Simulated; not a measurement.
# Eu2B4Li2, PBE +U: a self-consistent calculation at fixed positions

Program: an electronic-structure code (development build), plane waves with its own PAW datasets. The cell is a known structure type with other elements put in, at an estimated volume. It was generated, and needn't be a real material.

## Input

Lengths are in Å, energies in eV and positions fractional. Keys for the starting density, mixing and convergence are left out.

```yaml
crystal:
  lattice:
    - [1.72962681, 2.99580625, 0.0]
    - [5.18888042, -2.99580625, 0.0]
    - [-1.72962681, 0.99860242, 5.80494263]
  atoms:
    - { symbol: Eu, position: [0.0, 0.0, 0.0], spin: 7.0 }
    - { symbol: Eu, position: [0.5, 0.5, 0.0], spin: -7.0 }
    - { symbol: B, position: [0.0, 0.25741, 0.77223], spin: 0.0 }
    - { symbol: B, position: [0.5, 0.75741, 0.77223], spin: 0.0 }
    - { symbol: B, position: [0.0, 0.74259, 0.22777], spin: 0.0 }
    - { symbol: B, position: [0.5, 0.24259, 0.22777], spin: 0.0 }
    - { symbol: Li, position: [0.0, 0.5, 0.5], spin: 0.0 }
    - { symbol: Li, position: [0.5, 0.0, 0.5], spin: 0.0 }
kpoints:
  mp_grid: { grid: [5, 3, 3], shift: [0.5, 0.0, 0.5] }
magnetization:
  spin_polarized: true
scf:
  occupations: { method: fermi_dirac }
hamiltonian:
  pseudopotentials: { kind: paw }
  xc: pbe
  hubbard:
    projectors: all-electron-ortho-atomic
    sites: [{ species: Eu, l: f, u: 6.51, j: 0.46 }]
basis:
  ecutwfc: 420
```

## Result

- Free energy: -18553.4718 eV per cell, -2319.1840 eV per atom (its zero depends on the PAW datasets)
- Energy extrapolated to zero smearing: -18553.3811 eV per cell
- Valence electrons: 52
- k-points at the start of the run: 15
- Spin: collinear
- Total spin moment of the cell: about 0.0 μB

Electrons near each atom are the smooth valence density's integral over a sphere (radii in Å: Eu 1.40, B 1.15, Li 1.40). The spheres may overlap, only waves up to 11 Å⁻¹ are summed, and the values aren't ionic charges. The spin moments are the program's own, from other spheres that don't overlap.

| Atom | Electrons | Spin moment, μB |
|---|---|---|
| Eu 1 | 15.37 | 6.49 |
| Eu 2 | 15.37 | -6.49 |
| B 3 | 2.46 | -0.06 |
| B 4 | 2.46 | 0.06 |
| B 5 | 2.46 | -0.06 |
| B 6 | 2.46 | 0.06 |
| Li 7 | 2.74 | 0.02 |
| Li 8 | 2.74 | -0.02 |

Long-wave Fourier components of the smooth valence density, as its integral over the cell times exp(-iG·r), in electrons:

| h k l | d, Å | Re | Im |
|---|---|---|---|
| 0 0 1 | 5.805 | 24.9 | 0.00 |
| 1 1 0 | 2.952 | 15.1 | 0.00 |
| 1 -1 0 | 2.952 | 15.1 | 0.00 |
| 0 2 -1 | 2.952 | 15.1 | 0.00 |
| 0 0 2 | 2.902 | 17.9 | 0.00 |
| 1 1 -1 | 2.833 | 17.4 | 0.00 |
| 1 -1 1 | 2.833 | 17.4 | 0.00 |
| 0 2 0 | 2.833 | 17.3 | 0.00 |
| 1 1 1 | 2.468 | 22.6 | 0.00 |
| 1 -1 -1 | 2.468 | 22.6 | 0.00 |
| 0 2 -2 | 2.468 | 22.6 | 0.00 |
| 1 1 -2 | 2.271 | 10.4 | 0.00 |
| 1 -1 2 | 2.271 | 10.4 | 0.00 |
| 0 2 1 | 2.271 | 10.3 | 0.00 |

This state isn't known to be the ground state.
